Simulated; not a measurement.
# Y3Ag3Mg3, PBE: a self-consistent calculation at fixed positions

Program: an electronic-structure code (development build), plane waves with its own PAW datasets. The cell is a slab in vacuum. It was generated, and needn't be a real material.

## Input

Lengths are in Å, energies in eV and positions fractional. Keys for the starting density, mixing and convergence are left out.

```yaml
crystal:
  lattice:
    - [7.82618, 0.0, 0.0]
    - [-0.067095, 4.316854, 0.0]
    - [0.0, 0.0, 22.14366577]
  atoms:
    - { symbol: "Y", position: [0.663348, 0.495006, 0.50299767] }
    - { symbol: "Y", position: [0.184759, 0.503472, 0.41337046] }
    - { symbol: "Y", position: [0.094515, 0.368328, 0.60359515] }
    - { symbol: Ag, position: [0.474079, 0.017054, 0.39513473] }
    - { symbol: Ag, position: [0.913894, 0.958524, 0.50653445] }
    - { symbol: Ag, position: [0.475629, 0.419271, 0.61614305] }
    - { symbol: Mg, position: [0.854538, 0.922679, 0.38385695] }
    - { symbol: Mg, position: [0.344591, 0.944338, 0.53124567] }
    - { symbol: Mg, position: [0.755561, 0.01504, 0.60353272] }
kpoints:
  mp_grid: { grid: [3, 4, 1], shift: [0.0, 0.0, 0.0] }
magnetization:
  spin_polarized: false
scf:
  occupations: { method: cold, width: 0.0117 }
  lower_state_search: "off"
hamiltonian:
  pseudopotentials: { kind: paw }
  xc: pbe
efield:
  axis: 3
  dipole_correction: true
  amplitude: -0.152
basis:
  ecutwfc: 420
```

## Result

- Free energy: -40085.7531 eV per cell, -4453.9726 eV per atom (its zero depends on the PAW datasets)
- Energy extrapolated to zero smearing: -40085.7532 eV per cell
- Valence electrons: 120
- k-points at the start of the run: 7
- Spin: not polarised

Electrons near each atom are the smooth valence density's integral over a sphere (radii in Å: Y 1.40, Ag 1.40, Mg 1.40). The spheres may overlap, only waves up to 11 Å⁻¹ are summed, and the values aren't ionic charges.

| Atom | Electrons |
|---|---|
| Y 1 | 8.80 |
| Y 2 | 8.65 |
| Y 3 | 8.73 |
| Ag 4 | 17.96 |
| Ag 5 | 18.16 |
| Ag 6 | 18.03 |
| Mg 7 | 8.79 |
| Mg 8 | 8.86 |
| Mg 9 | 9.00 |

Long-wave Fourier components of the smooth valence density, as the integral over the cell of the density times exp(-iG·r), in electrons:

| h k l | d, Å | Re | Im |
|---|---|---|---|
| 0 0 1 | 22.144 | -101 | 4.33 |
| 0 0 2 | 11.072 | 55.3 | -6.63 |
| 1 0 0 | 7.825 | -12.5 | 6.63 |
| 0 0 3 | 7.381 | -4.76 | 6.47 |
| 1 0 1 | 7.378 | 6.78 | -8.89 |
| 1 0 -1 | 7.378 | 8.79 | -4.31 |
| 1 0 2 | 6.390 | 6.03 | 9.20 |
| 1 0 -2 | 6.390 | 1.44 | 4.06 |
| 0 0 4 | 5.536 | -27.7 | -5.21 |
| 1 0 3 | 5.369 | -19.5 | -7.44 |
| 1 0 -3 | 5.369 | -12.4 | -6.57 |
| 1 0 4 | 4.519 | 26.6 | 5.46 |
| 1 0 -4 | 4.519 | 18.7 | 10.6 |
| 0 0 5 | 4.429 | 31.4 | 4.85 |

This state isn't known to be the ground state.
